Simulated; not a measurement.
# NdPb3, PBE: a self-consistent calculation at fixed positions

Program: an electronic-structure code (development build), plane waves with its own PAW datasets. The cell matches entry 1523882 of the Crystallography Open Database, at 1.013 times its volume per atom.

## Input

Lengths are in Å, energies in eV and positions fractional. Keys for the starting density, mixing and convergence are left out.

```yaml
crystal:
  lattice:
    - [4.873242, 0.0, 0.0]
    - [0.0, 4.873242, 0.0]
    - [0.0, 0.0, 4.873242]
  atoms:
    - { symbol: Nd, position: [0.0, 0.0, 0.0] }
    - { symbol: Pb, position: [0.0, 0.5, 0.5] }
    - { symbol: Pb, position: [0.5, 0.0, 0.5] }
    - { symbol: Pb, position: [0.5, 0.5, 0.0] }
kpoints:
  mp_grid: { grid: [4, 4, 4], shift: [0.0, 0.0, 0.0] }
magnetization:
  spin_polarized: false
scf:
  occupations: { method: fermi_dirac }
  lower_state_search: "off"
hamiltonian:
  pseudopotentials: { kind: paw }
  xc: pbe
basis:
  ecutwfc: 420
```

## Result

- Free energy: -43050.2285 eV per cell, -10762.5571 eV per atom (its zero depends on the PAW datasets)
- Energy extrapolated to zero smearing: -43049.9406 eV per cell
- Valence electrons: 56
- k-points at the start of the run: 10
- Spin: not polarised

Electrons near each atom are the smooth valence density's integral over a sphere (radii in Å: Nd 1.40, Pb 1.40). The spheres may overlap, only waves up to 11 Å⁻¹ are summed, and the values aren't ionic charges.

| Atom | Electrons |
|---|---|
| Nd 1 | 11.53 |
| Pb 2 | 12.05 |
| Pb 3 | 12.05 |
| Pb 4 | 12.05 |

Long-wave Fourier components of the smooth valence density, as its integral over the cell times exp(-iG·r), in electrons:

| h k l | d, Å | Re | Im |
|---|---|---|---|
| 0 0 1 | 4.873 | -0.64 | 0.00 |
| 0 1 0 | 4.873 | -0.64 | 0.00 |
| 1 0 0 | 4.873 | -0.64 | 0.00 |
| 0 1 1 | 3.446 | -0.96 | 0.00 |
| 0 1 -1 | 3.446 | -0.96 | 0.00 |
| 1 0 1 | 3.446 | -0.96 | 0.00 |
| 1 0 -1 | 3.446 | -0.96 | 0.00 |
| 1 1 0 | 3.446 | -0.96 | 0.00 |
| 1 -1 0 | 3.446 | -0.96 | 0.00 |
| 1 1 1 | 2.814 | 26.9 | 0.00 |
| 1 1 -1 | 2.814 | 26.9 | 0.00 |
| 1 -1 1 | 2.814 | 26.9 | 0.00 |
| 1 -1 -1 | 2.814 | 26.9 | 0.00 |
| 0 0 2 | 2.437 | 22.2 | 0.00 |

This state isn't known to be the ground state.
